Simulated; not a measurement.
# CrO3Ca, PBE +U: a self-consistent calculation at fixed positions

Program: an electronic-structure code (development build), plane waves with its own PAW datasets. The cell is a known structure type with other elements put in, at an estimated volume. It was generated, and needn't be a real material.

## Input

Lengths are in Å, energies in eV and positions fractional. Keys for the starting density, mixing and convergence are left out.

```yaml
crystal:
  lattice:
    - [3.83503794, 0.0, 0.0]
    - [0.0, 3.83503794, 0.0]
    - [0.0, 0.0, 3.83503794]
  atoms:
    - { symbol: Cr, position: [0.0, 0.0, 0.0], spin: 2.0 }
    - { symbol: O, position: [0.5, 0.0, 0.0] }
    - { symbol: O, position: [0.0, 0.5, 0.0] }
    - { symbol: O, position: [0.0, 0.0, 0.5] }
    - { symbol: Ca, position: [0.5, 0.5, 0.5] }
kpoints:
  mp_grid: { grid: [5, 5, 5], shift: [0.0, 0.0, 0.0] }
magnetization:
  spin_polarized: true
scf:
  occupations: { method: fermi_dirac }
hamiltonian:
  pseudopotentials: { kind: paw }
  xc: pbe
  hubbard:
    projectors: all-electron-ortho-atomic
    sites: [{ species: Cr, l: d, u_eff: 6.16 }]
basis:
  ecutwfc: 420
```

## Result

- Free energy: -6896.0788 eV per cell, -1379.2158 eV per atom (its zero depends on the PAW datasets)
- Energy extrapolated to zero smearing: -6896.0054 eV per cell
- Valence electrons: 42
- k-points at the start of the run: 10
- Spin: collinear
- Total spin moment of the cell: about 2.0 μB

Electrons near each atom are the smooth valence density's integral over a sphere (radii in Å: Cr 1.40, O 0.95, Ca 1.40). The spheres may overlap, only waves up to 11 Å⁻¹ are summed, and the values aren't ionic charges. The spin moments are the program's own, from other spheres that don't overlap.

| Atom | Electrons | Spin moment, μB |
|---|---|---|
| Cr 1 | 14.58 | 2.19 |
| O 2 | 5.70 | -0.22 |
| O 3 | 5.70 | -0.22 |
| O 4 | 5.70 | -0.22 |
| Ca 5 | 8.35 | 0.01 |

Eigenvalues of the Hubbard occupation matrices (spin up; spin down):

- Cr 1 3d: 0.34 0.34 0.92 0.92 0.92; 0.10 0.10 0.10 0.26 0.26

Long-wave Fourier components of the smooth valence density, as the integral over the cell of the density times exp(-iG·r), in electrons:

| h k l | d, Å | Re | Im |
|---|---|---|---|
| 0 0 1 | 3.835 | 8.94 | 0.00 |
| 0 1 0 | 3.835 | 8.94 | 0.00 |
| 1 0 0 | 3.835 | 8.94 | 0.00 |
| 0 1 1 | 2.712 | 9.50 | 0.00 |
| 0 1 -1 | 2.712 | 9.50 | 0.00 |
| 1 0 1 | 2.712 | 9.50 | 0.00 |
| 1 0 -1 | 2.712 | 9.50 | 0.00 |
| 1 1 0 | 2.712 | 9.50 | 0.00 |
| 1 -1 0 | 2.712 | 9.50 | 0.00 |
| 1 1 1 | 2.214 | -7.17 | 0.00 |
| 1 1 -1 | 2.214 | -7.17 | 0.00 |
| 1 -1 1 | 2.214 | -7.17 | 0.00 |
| 1 -1 -1 | 2.214 | -7.17 | 0.00 |
| 0 0 2 | 1.917 | 18.1 | 0.00 |

This state isn't known to be the ground state.
